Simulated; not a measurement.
# Sb4V2O10, r2SCAN: a self-consistent calculation at fixed positions

Program: an electronic-structure code (development build), plane waves with its own PAW datasets. The cell is strained, with displaced atoms. It was generated, and needn't be a real material.

## Input

Lengths are in Å, energies in eV and positions fractional. Keys for the starting density, mixing and convergence are left out.

```yaml
crystal:
  lattice:
    - [9.0465831, 2.7151369, -0.17532105]
    - [8.88490031, -2.10823607, -0.23426077]
    - [0.61684255, -0.05071306, -5.62963404]
  atoms:
    - { symbol: Sb, position: [0.88393669, 0.44123905, 0.8519052] }
    - { symbol: Sb, position: [0.5567263, 0.1187904, 0.65534412] }
    - { symbol: Sb, position: [0.12228646, 0.55924939, 0.14827833] }
    - { symbol: Sb, position: [0.43355734, 0.886529, 0.34857629] }
    - { symbol: V, position: [0.37328627, 0.6273607, 0.74623776] }
    - { symbol: V, position: [0.62297388, 0.37587765, 0.24832344] }
    - { symbol: O, position: [0.0389355, 0.96214197, 0.75339027] }
    - { symbol: O, position: [0.96017577, 0.03768727, 0.24903626] }
    - { symbol: O, position: [0.5743712, 0.57087315, 0.98305815] }
    - { symbol: O, position: [0.43205644, 0.42245709, 0.51420625] }
    - { symbol: O, position: [0.43261922, 0.41773388, 0.02402474] }
    - { symbol: O, position: [0.57053945, 0.57453261, 0.47431067] }
    - { symbol: O, position: [0.61589116, 0.79368499, 0.64454325] }
    - { symbol: O, position: [0.20982292, 0.37783581, 0.84797356] }
    - { symbol: O, position: [0.37632382, 0.20973034, 0.34743763] }
    - { symbol: O, position: [0.79680725, 0.61789005, 0.15472569] }
kpoints:
  mp_grid: { grid: [4, 4, 3], shift: [0.5, 0.5, 0.5] }
magnetization:
  spin_polarized: false
scf:
  occupations: { method: fermi_dirac }
  lower_state_search: "off"
hamiltonian:
  pseudopotentials: { kind: paw }
  xc: r2scan
basis:
  ecutwfc: 500
```

## Result

- Free energy: -37518.5121 eV per cell, -2344.9070 eV per atom (its zero depends on the PAW datasets)
- Energy extrapolated to zero smearing: -37518.4345 eV per cell
- Valence electrons: 146
- k-points at the start of the run: 24
- Spin: not polarised

Electrons near each atom are the smooth valence density's integral over a sphere (radii in Å: Sb 1.40, V 1.40, O 0.95). The spheres may overlap, only waves up to 11 Å⁻¹ are summed, and the values aren't ionic charges.

| Atom | Electrons |
|---|---|
| Sb 1 | 13.23 |
| Sb 2 | 13.30 |
| Sb 3 | 13.34 |
| Sb 4 | 13.31 |
| V 5 | 13.41 |
| V 6 | 13.56 |
| O 7 | 5.70 |
| O 8 | 5.68 |
| O 9 | 5.77 |
| O 10 | 5.83 |
| O 11 | 5.78 |
| O 12 | 5.84 |
| O 13 | 5.78 |
| O 14 | 5.73 |
| O 15 | 5.78 |
| O 16 | 5.70 |

Long-wave Fourier components of the smooth valence density, as its integral over the cell times exp(-iG·r), in electrons:

| h k l | d, Å | Re | Im |
|---|---|---|---|
| 1 1 0 | 8.874 | 6.00 | 0.21 |
| 0 0 1 | 5.613 | 0.44 | -0.73 |
| 1 1 1 | 5.056 | -0.29 | -0.03 |
| 1 0 0 | 4.730 | -32.9 | -1.07 |
| 0 1 0 | 4.566 | -32.0 | -0.65 |
| 1 1 -1 | 4.482 | -0.03 | 1.38 |
| 2 2 0 | 4.437 | 7.23 | 0.30 |
| 2 1 0 | 3.869 | 11.9 | 0.02 |
| 2 2 1 | 3.730 | 0.27 | 0.47 |
| 0 1 1 | 3.650 | -25.9 | 0.04 |
| 1 0 1 | 3.634 | 26.1 | 0.81 |
| 1 2 0 | 3.612 | 12.6 | 0.09 |
| 1 0 -1 | 3.600 | 24.4 | 0.10 |
| 0 1 -1 | 3.443 | -23.2 | -1.31 |

This state isn't known to be the ground state.
